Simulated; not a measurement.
# Nb3O12K4, PBE: a self-consistent calculation at fixed positions

Program: an electronic-structure code (development build), plane waves with its own PAW datasets. The cell is a crystal's, with a point defect. It was generated, and needn't be a real material.

## Input

Lengths are in Å, energies in eV and positions fractional. Keys for the starting density, mixing and convergence are left out.

```yaml
crystal:
  lattice:
    - [4.04873422, 4.04873422, 0.0]
    - [-4.04873422, 4.04873422, 0.0]
    - [0.0, 0.0, 8.09746845]
  atoms:
    - { symbol: Nb, position: [0.0, 0.0, 0.5] }
    - { symbol: Nb, position: [0.5, 0.5, 0.0] }
    - { symbol: Nb, position: [0.5, 0.5, 0.5] }
    - { symbol: O, position: [0.259275085, 0.740724915, 0.0], spin: 0.1667 }
    - { symbol: O, position: [0.25, 0.75, 0.5] }
    - { symbol: O, position: [0.740724915, 0.259275085, 0.0], spin: 0.1667 }
    - { symbol: O, position: [0.75, 0.25, 0.5] }
    - { symbol: O, position: [0.259275085, 0.259275085, 0.0], spin: 0.1667 }
    - { symbol: O, position: [0.25, 0.25, 0.5] }
    - { symbol: O, position: [0.740724915, 0.740724915, 0.0], spin: 0.1667 }
    - { symbol: O, position: [0.75, 0.75, 0.5] }
    - { symbol: O, position: [0.0, 0.0, 0.259275085], spin: 0.1667 }
    - { symbol: O, position: [0.0, 0.0, 0.740724915], spin: 0.1667 }
    - { symbol: O, position: [0.5, 0.5, 0.25] }
    - { symbol: O, position: [0.5, 0.5, 0.75] }
    - { symbol: K, position: [0.5, 0.0, 0.25] }
    - { symbol: K, position: [0.5, 0.0, 0.75] }
    - { symbol: K, position: [0.0, 0.5, 0.25] }
    - { symbol: K, position: [0.0, 0.5, 0.75] }
kpoints:
  mp_grid: { grid: [3, 3, 3], shift: [0.0, 0.0, 0.5] }
magnetization:
  spin_polarized: true
scf:
  occupations: { method: fermi_dirac }
hamiltonian:
  pseudopotentials: { kind: paw }
  xc: pbe
basis:
  ecutwfc: 420
total_charge: -4
```

## Result

- Free energy: -26594.4881 eV per cell, -1399.7099 eV per atom (its zero depends on the PAW datasets)
- Energy extrapolated to zero smearing: -26594.4081 eV per cell
- Valence electrons: 151
- k-points at the start of the run: 6
- Spin: collinear
- Total spin moment of the cell: about 1.1 μB

Electrons near each atom are the smooth valence density's integral over a sphere (radii in Å: Nb 1.40, O 0.95, K 1.40). The spheres may overlap, only waves up to 11 Å⁻¹ are summed, and the values aren't ionic charges. The spin moments are the program's own, from other spheres that don't overlap.

| Atom | Electrons | Spin moment, μB |
|---|---|---|
| Nb 1 | 12.22 | 0.00 |
| Nb 2 | 12.42 | -0.02 |
| Nb 3 | 11.98 | 0.00 |
| O 4 | 5.63 | 0.24 |
| O 5 | 5.79 | 0.00 |
| O 6 | 5.63 | 0.24 |
| O 7 | 5.79 | 0.00 |
| O 8 | 5.63 | 0.24 |
| O 9 | 5.79 | 0.00 |
| O 10 | 5.63 | 0.24 |
| O 11 | 5.79 | 0.00 |
| O 12 | 5.66 | 0.03 |
| O 13 | 5.66 | 0.03 |
| O 14 | 5.79 | 0.00 |
| O 15 | 5.79 | 0.00 |
| K 16 | 7.96 | 0.00 |
| K 17 | 7.96 | 0.00 |
| K 18 | 7.96 | 0.00 |
| K 19 | 7.96 | 0.00 |

Long-wave Fourier components of the smooth valence density, as its integral over the cell times exp(-iG·r), in electrons:

| h k l | d, Å | Re | Im |
|---|---|---|---|
| 0 0 1 | 8.098 | -11.9 | 0.00 |
| 0 1 0 | 5.726 | -11.5 | 0.00 |
| 1 0 0 | 5.726 | -11.5 | 0.00 |
| 0 1 1 | 4.675 | -11.3 | 0.00 |
| 0 1 -1 | 4.675 | -11.3 | 0.00 |
| 1 0 1 | 4.675 | -11.3 | 0.00 |
| 1 0 -1 | 4.675 | -11.3 | 0.00 |
| 0 0 2 | 4.049 | 21.7 | 0.00 |
| 1 1 0 | 4.049 | 21.9 | 0.00 |
| 1 -1 0 | 4.049 | 21.9 | 0.00 |
| 1 1 1 | 3.621 | -8.40 | 0.00 |
| 1 1 -1 | 3.621 | -8.40 | 0.00 |
| 1 -1 1 | 3.621 | -8.40 | 0.00 |
| 1 -1 -1 | 3.621 | -8.40 | 0.00 |

This state isn't known to be the ground state.
